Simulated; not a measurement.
# PtCa2As2, PBE: a self-consistent calculation at fixed positions

Program: an electronic-structure code (development build), plane waves with its own PAW datasets. The cell is a known structure type with other elements put in, at an estimated volume. It was generated, and needn't be a real material.

## Input

Lengths are in Å, energies in eV and positions fractional. Keys for the starting density, mixing and convergence are left out.

```yaml
crystal:
  lattice:
    - [0.0, 4.455122, 0.0]
    - [4.455122, 0.0, 0.0]
    - [2.227561, 2.227561, -5.259609]
  atoms:
    - { symbol: Pt, position: [0.0, 0.0, 0.0] }
    - { symbol: Ca, position: [0.75, 0.25, 0.5] }
    - { symbol: Ca, position: [0.25, 0.75, 0.5] }
    - { symbol: As, position: [0.3842, 0.3842, 0.2316] }
    - { symbol: As, position: [0.6158, 0.6158, 0.7684] }
kpoints:
  mp_grid: { grid: [5, 5, 4], shift: [0.0, 0.0, 0.0] }
magnetization:
  spin_polarized: false
scf:
  occupations: { method: cold, width: 0.1129 }
  lower_state_search: "off"
hamiltonian:
  pseudopotentials: { kind: paw }
  xc: pbe
basis:
  ecutwfc: 420
```

## Result

- Free energy: -25867.9171 eV per cell, -5173.5834 eV per atom (its zero depends on the PAW datasets)
- Energy extrapolated to zero smearing: -25867.9165 eV per cell
- Valence electrons: 68
- k-points at the start of the run: 33
- Spin: not polarised

Electrons near each atom are the smooth valence density's integral over a sphere (radii in Å: Pt 1.40, Ca 1.40, As 1.40). The spheres may overlap, only waves up to 11 Å⁻¹ are summed, and the values aren't ionic charges.

| Atom | Electrons |
|---|---|
| Pt 1 | 16.63 |
| Ca 2 | 8.85 |
| Ca 3 | 8.85 |
| As 4 | 14.25 |
| As 5 | 14.25 |

Long-wave Fourier components of the smooth valence density, as its integral over the cell times exp(-iG·r), in electrons:

| h k l | d, Å | Re | Im |
|---|---|---|---|
| 0 0 1 | 5.260 | 2.30 | 0.00 |
| 0 1 0 | 4.102 | -4.13 | 0.00 |
| 0 1 1 | 4.102 | -4.13 | 0.00 |
| 1 0 0 | 4.102 | -4.13 | 0.00 |
| 1 0 1 | 4.102 | -4.13 | 0.00 |
| 1 1 1 | 3.150 | 20.3 | 0.00 |
| 1 -1 0 | 3.150 | 20.3 | 0.00 |
| 0 1 2 | 2.755 | 21.1 | 0.00 |
| 0 1 -1 | 2.755 | 21.1 | 0.00 |
| 1 0 2 | 2.755 | 21.1 | 0.00 |
| 1 0 -1 | 2.755 | 21.1 | 0.00 |
| 1 1 0 | 2.703 | 22.1 | 0.00 |
| 1 1 2 | 2.703 | 22.1 | 0.00 |
| 1 -1 1 | 2.703 | 22.1 | 0.00 |

This state isn't known to be the ground state.
